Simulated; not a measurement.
# Te6InRbHf2Ag2, PBE: a self-consistent calculation at fixed positions

Program: an electronic-structure code (development build), plane waves with its own PAW datasets. The cell is a crystal's, with a point defect. It was generated, and needn't be a real material.

## Input

Lengths are in Å, energies in eV and positions fractional. Keys for the starting density, mixing and convergence are left out.

```yaml
crystal:
  lattice:
    - [9.062098, 0.028782, -0.006935]
    - [0.013489, 3.901822, -0.094684]
    - [-4.016994, -0.239869, 9.821426]
  atoms:
    - { symbol: Te, position: [0.102075, 0.759838, 0.875448] }
    - { symbol: Te, position: [0.895427, 0.251503, 0.134893] }
    - { symbol: In, position: [0.740309, 0.232449, 0.712142] }
    - { symbol: Rb, position: [0.260227, 0.722789, 0.288591] }
    - { symbol: Te, position: [0.452635, 0.256986, 0.130305] }
    - { symbol: Te, position: [0.536491, 0.76278, 0.878228] }
    - { symbol: Hf, position: [0.695097, 0.737161, 0.170333] }
    - { symbol: Hf, position: [0.306638, 0.27813, 0.833491] }
    - { symbol: Te, position: [0.740531, 0.743457, 0.435215] }
    - { symbol: Te, position: [0.269862, 0.250241, 0.566146] }
    - { symbol: Ag, position: [0.074546, 0.742905, 0.606535] }
    - { symbol: Ag, position: [0.924773, 0.230973, 0.398439] }
kpoints:
  mp_grid: { grid: [2, 5, 2], shift: [0.0, 0.0, 0.0] }
magnetization:
  spin_polarized: false
scf:
  occupations: { method: fermi_dirac }
  lower_state_search: "off"
hamiltonian:
  pseudopotentials: { kind: paw }
  xc: pbe
basis:
  ecutwfc: 420
```

## Result

- Free energy: -97374.9352 eV per cell, -8114.5779 eV per atom (its zero depends on the PAW datasets)
- Energy extrapolated to zero smearing: -97374.9123 eV per cell
- Valence electrons: 208
- k-points at the start of the run: 12
- Spin: not polarised

Electrons near each atom are the smooth valence density's integral over a sphere (radii in Å: Te 1.40, In 1.40, Rb 1.40, Hf 1.40, Ag 1.40). The spheres may overlap, only waves up to 11 Å⁻¹ are summed, and the values aren't ionic charges.

| Atom | Electrons |
|---|---|
| Te 1 | 14.21 |
| Te 2 | 14.27 |
| In 3 | 11.22 |
| Rb 4 | 7.49 |
| Te 5 | 14.30 |
| Te 6 | 14.31 |
| Hf 7 | 24.06 |
| Hf 8 | 24.05 |
| Te 9 | 14.28 |
| Te 10 | 14.25 |
| Ag 11 | 18.16 |
| Ag 12 | 18.22 |

Long-wave Fourier components of the smooth valence density, as its integral over the cell times exp(-iG·r), in electrons:

| h k l | d, Å | Re | Im |
|---|---|---|---|
| 0 0 1 | 9.810 | 4.89 | 2.92 |
| 1 0 0 | 8.385 | 6.24 | 3.41 |
| 1 0 -1 | 8.060 | -84.2 | -2.11 |
| 1 0 1 | 5.436 | 14.4 | -2.67 |
| 1 0 -2 | 5.175 | -5.11 | -4.39 |
| 0 0 2 | 4.905 | -13.5 | -1.49 |
| 2 0 -1 | 4.525 | -2.70 | 1.69 |
| 2 0 0 | 4.192 | -25.2 | 3.07 |
| 2 0 -2 | 4.030 | 26.9 | -1.99 |
| 0 1 0 | 3.898 | -3.48 | -3.39 |
| 0 1 -1 | 3.683 | -9.08 | 1.12 |
| 1 0 2 | 3.670 | 28.9 | -3.94 |
| 0 1 1 | 3.565 | 4.57 | 2.03 |
| 1 -1 0 | 3.551 | 26.3 | 2.96 |

This state isn't known to be the ground state.
